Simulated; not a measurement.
# Th2S2O2, B3LYP5: a self-consistent calculation at fixed positions

Program: an electronic-structure code (development build), plane waves with its own PAW datasets. The cell is strained, with displaced atoms. It was generated, and needn't be a real material.

## Input

Lengths are in Å, energies in eV and positions fractional. Keys for the starting density, mixing and convergence are left out.

```yaml
crystal:
  lattice:
    - [4.035604, -0.034226, 0.024939]
    - [-0.034226, 4.053599, 0.060933]
    - [0.042512, 0.103866, 6.734933]
  atoms:
    - { symbol: Th, position: [0.251617, 0.260242, 0.20014] }
    - { symbol: Th, position: [0.745655, 0.746074, 0.804954] }
    - { symbol: S, position: [0.24316, 0.248469, 0.640557] }
    - { symbol: S, position: [0.754009, 0.747355, 0.367109] }
    - { symbol: O, position: [0.753111, 0.247895, 0.997662] }
    - { symbol: O, position: [0.242937, 0.742089, 0.998917] }
kpoints:
  mp_grid: { grid: [3, 3, 2], shift: [0, 0, 0] }
magnetization:
  spin_polarized: false
scf:
  occupations: { method: gaussian, width: 0.1067 }
hamiltonian:
  pseudopotentials: { kind: paw }
  xc: b3lyp5
basis:
  ecutwfc: 420
```

## Result

The hybrid ran on the mesh above. Its free energy and density were then corrected to a 5×5×3 mesh, by adding the change that a BLYP run showed between the two meshes.

- Free energy: -29435.7736 eV per cell, -4905.9623 eV per atom (its zero depends on the PAW datasets)
- Valence electrons: 48
- k-points at the start of the run: 10
- Spin: not polarised

Electrons near each atom are the smooth valence density's integral over a sphere (radii in Å: Th 1.40, S 1.32, O 0.95). The spheres may overlap, only waves up to 11 Å⁻¹ are summed, and the values aren't ionic charges.

| Atom | Electrons |
|---|---|
| Th 1 | 8.42 |
| Th 2 | 8.45 |
| S 3 | 5.46 |
| S 4 | 5.46 |
| O 5 | 5.79 |
| O 6 | 5.80 |

Long-wave Fourier components of the smooth valence density, as its integral over the cell times exp(-iG·r), in electrons:

| h k l | d, Å | Re | Im |
|---|---|---|---|
| 0 0 1 | 6.732 | 10.6 | 0.21 |
| 0 1 0 | 4.052 | -0.76 | 0.00 |
| 1 0 0 | 4.035 | 0.38 | 0.01 |
| 0 1 1 | 3.519 | -4.53 | 0.29 |
| 1 0 1 | 3.481 | -4.12 | 0.01 |
| 1 0 -1 | 3.441 | 4.24 | 0.06 |
| 0 1 -1 | 3.425 | 3.70 | -0.22 |
| 0 0 2 | 3.366 | 1.38 | 0.49 |
| 1 -1 0 | 2.884 | 3.21 | 0.35 |
| 1 1 0 | 2.835 | -2.89 | 0.35 |
| 1 -1 -1 | 2.663 | -9.37 | 0.28 |
| 1 1 1 | 2.642 | 9.71 | 0.49 |
| 1 -1 1 | 2.639 | -9.25 | 0.19 |
| 0 1 2 | 2.629 | -7.50 | 0.30 |

This state isn't known to be the ground state.
